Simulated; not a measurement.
# Rb3Zr2S7, a composed functional: a self-consistent calculation at fixed positions

Program: an electronic-structure code (development build), plane waves with its own PAW datasets. The cell is a known structure type with other elements put in, at an estimated volume. It was generated, and needn't be a real material.

## Input

Lengths are in Å, energies in eV and positions fractional. Keys for the starting density, mixing and convergence are left out.

```yaml
crystal:
  lattice:
    - [0.0, 5.143024, 0.0]
    - [5.143024, 0.0, 0.0]
    - [2.571512, 2.571512, -13.120201]
  atoms:
    - { symbol: Rb, position: [0.0, 0.0, 0.0] }
    - { symbol: Rb, position: [0.1818, 0.1818, 0.6364] }
    - { symbol: Rb, position: [0.8182, 0.8182, 0.3636] }
    - { symbol: Zr, position: [0.40042, 0.40042, 0.19916] }
    - { symbol: Zr, position: [0.59958, 0.59958, 0.80084] }
    - { symbol: S, position: [0.9048, 0.4048, 0.1904] }
    - { symbol: S, position: [0.4048, 0.9048, 0.1904] }
    - { symbol: S, position: [0.0952, 0.5952, 0.8096] }
    - { symbol: S, position: [0.5952, 0.0952, 0.8096] }
    - { symbol: S, position: [0.3023, 0.3023, 0.3954] }
    - { symbol: S, position: [0.6977, 0.6977, 0.6046] }
    - { symbol: S, position: [0.5, 0.5, 0.0] }
kpoints:
  mp_grid: { grid: [4, 4, 2], shift: [0.5, 0.5, 0.5] }
magnetization:
  spin_polarized: false
scf:
  occupations: { method: fermi_dirac }
  lower_state_search: "off"
hamiltonian:
  pseudopotentials: { kind: paw }
  xc: { exchange: { b88: 0.62, pbe: 0.38 }, correlation: pbe }
basis:
  ecutwfc: 420
```

## Result

- Free energy: -24553.6702 eV per cell, -2046.1392 eV per atom (its zero depends on the PAW datasets)
- Energy extrapolated to zero smearing: -24553.4927 eV per cell
- Valence electrons: 93
- k-points at the start of the run: 10
- Spin: not polarised

Electrons near each atom are the smooth valence density's integral over a sphere (radii in Å: Rb 1.40, Zr 1.40, S 1.32). The spheres may overlap, only waves up to 11 Å⁻¹ are summed, and the values aren't ionic charges.

| Atom | Electrons |
|---|---|
| Rb 1 | 7.46 |
| Rb 2 | 7.47 |
| Rb 3 | 7.47 |
| Zr 4 | 9.93 |
| Zr 5 | 9.93 |
| S 6 | 5.27 |
| S 7 | 5.27 |
| S 8 | 5.27 |
| S 9 | 5.27 |
| S 10 | 5.15 |
| S 11 | 5.15 |
| S 12 | 5.22 |

Long-wave Fourier components of the smooth valence density, as its integral over the cell times exp(-iG·r), in electrons:

| h k l | d, Å | Re | Im |
|---|---|---|---|
| 0 0 1 | 13.120 | 9.58 | 0.00 |
| 0 0 2 | 6.560 | -18.0 | 0.00 |
| 0 1 0 | 5.047 | -9.89 | 0.00 |
| 0 1 1 | 5.047 | -9.89 | 0.00 |
| 1 0 0 | 5.047 | -9.89 | 0.00 |
| 1 0 1 | 5.047 | -9.89 | 0.00 |
| 0 1 2 | 4.433 | 2.26 | 0.00 |
| 0 1 -1 | 4.433 | 2.26 | 0.00 |
| 1 0 2 | 4.433 | 2.26 | 0.00 |
| 1 0 -1 | 4.433 | 2.26 | 0.00 |
| 0 0 3 | 4.373 | -4.65 | 0.00 |
| 0 1 3 | 3.673 | 17.6 | 0.00 |
| 0 1 -2 | 3.673 | 17.6 | 0.00 |
| 1 0 3 | 3.673 | 17.6 | 0.00 |

This state isn't known to be the ground state.
